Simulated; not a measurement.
# O6Be2Cd2, a composed functional: a self-consistent calculation at fixed positions

Program: an electronic-structure code (development build), plane waves with its own PAW datasets. The cell is a known structure type with other elements put in, at an estimated volume. It was generated, and needn't be a real material.

## Input

Lengths are in Å, energies in eV and positions fractional. Keys for the starting density, mixing and convergence are left out.

```yaml
crystal:
  lattice:
    - [5.129067, 0.0, 0.0]
    - [-2.564534, 4.441903, 0.0]
    - [0.0, -2.961266, 4.885089]
  atoms:
    - { symbol: O, position: [0.5375, 0.479, 0.7815] }
    - { symbol: O, position: [0.3025, 0.84, 0.7815] }
    - { symbol: O, position: [0.9415, 0.244, 0.7815] }
    - { symbol: O, position: [0.4625, 0.521, 0.2185] }
    - { symbol: O, position: [0.6975, 0.16, 0.2185] }
    - { symbol: O, position: [0.0585, 0.756, 0.2185] }
    - { symbol: Be, position: [0.3404, 0.6808, 0.0212] }
    - { symbol: Be, position: [0.6596, 0.3192, 0.9788] }
    - { symbol: Cd, position: [0.1312, 0.2624, 0.3936] }
    - { symbol: Cd, position: [0.8688, 0.7376, 0.6064] }
kpoints:
  mp_grid: { grid: [4, 5, 4], shift: [0.5, 0.0, 0.5] }
magnetization:
  spin_polarized: false
scf:
  occupations: { method: fermi_dirac }
  lower_state_search: "off"
hamiltonian:
  pseudopotentials: { kind: paw }
  xc: { exchange: { rpw86: 0.13, b88: 0.87 }, correlation: pbe }
basis:
  ecutwfc: 420
```

## Result

- Free energy: -20148.8027 eV per cell, -2014.8803 eV per atom (its zero depends on the PAW datasets)
- Energy extrapolated to zero smearing: -20148.5938 eV per cell
- Valence electrons: 80
- k-points at the start of the run: 40
- Spin: not polarised

Electrons near each atom are the smooth valence density's integral over a sphere (radii in Å: O 0.95, Be 1.31, Cd 1.40). The spheres may overlap, only waves up to 11 Å⁻¹ are summed, and the values aren't ionic charges.

| Atom | Electrons |
|---|---|
| O 1 | 5.51 |
| O 2 | 5.51 |
| O 3 | 5.51 |
| O 4 | 5.51 |
| O 5 | 5.51 |
| O 6 | 5.51 |
| Be 7 | 2.36 |
| Be 8 | 2.36 |
| Cd 9 | 18.79 |
| Cd 10 | 18.79 |

Long-wave Fourier components of the smooth valence density, as its integral over the cell times exp(-iG·r), in electrons:

| h k l | d, Å | Re | Im |
|---|---|---|---|
| 0 0 1 | 4.885 | -17.8 | 0.00 |
| 1 0 0 | 4.251 | 16.9 | 0.00 |
| 0 1 -1 | 4.251 | 16.9 | 0.00 |
| 1 -1 0 | 4.251 | 16.9 | 0.00 |
| 0 1 0 | 3.799 | -7.16 | 0.00 |
| 1 0 -1 | 3.799 | -7.16 | 0.00 |
| 1 -1 1 | 3.799 | -7.16 | 0.00 |
| 1 0 1 | 2.826 | -23.5 | 0.00 |
| 1 -1 -1 | 2.826 | -23.5 | 0.00 |
| 0 1 -2 | 2.826 | -23.5 | 0.00 |
| 1 1 -1 | 2.564 | 13.7 | 0.00 |
| 1 -2 1 | 2.564 | 13.7 | 0.00 |
| 2 -1 0 | 2.564 | 13.7 | 0.00 |
| 0 1 1 | 2.446 | -11.4 | 0.00 |

This state isn't known to be the ground state.
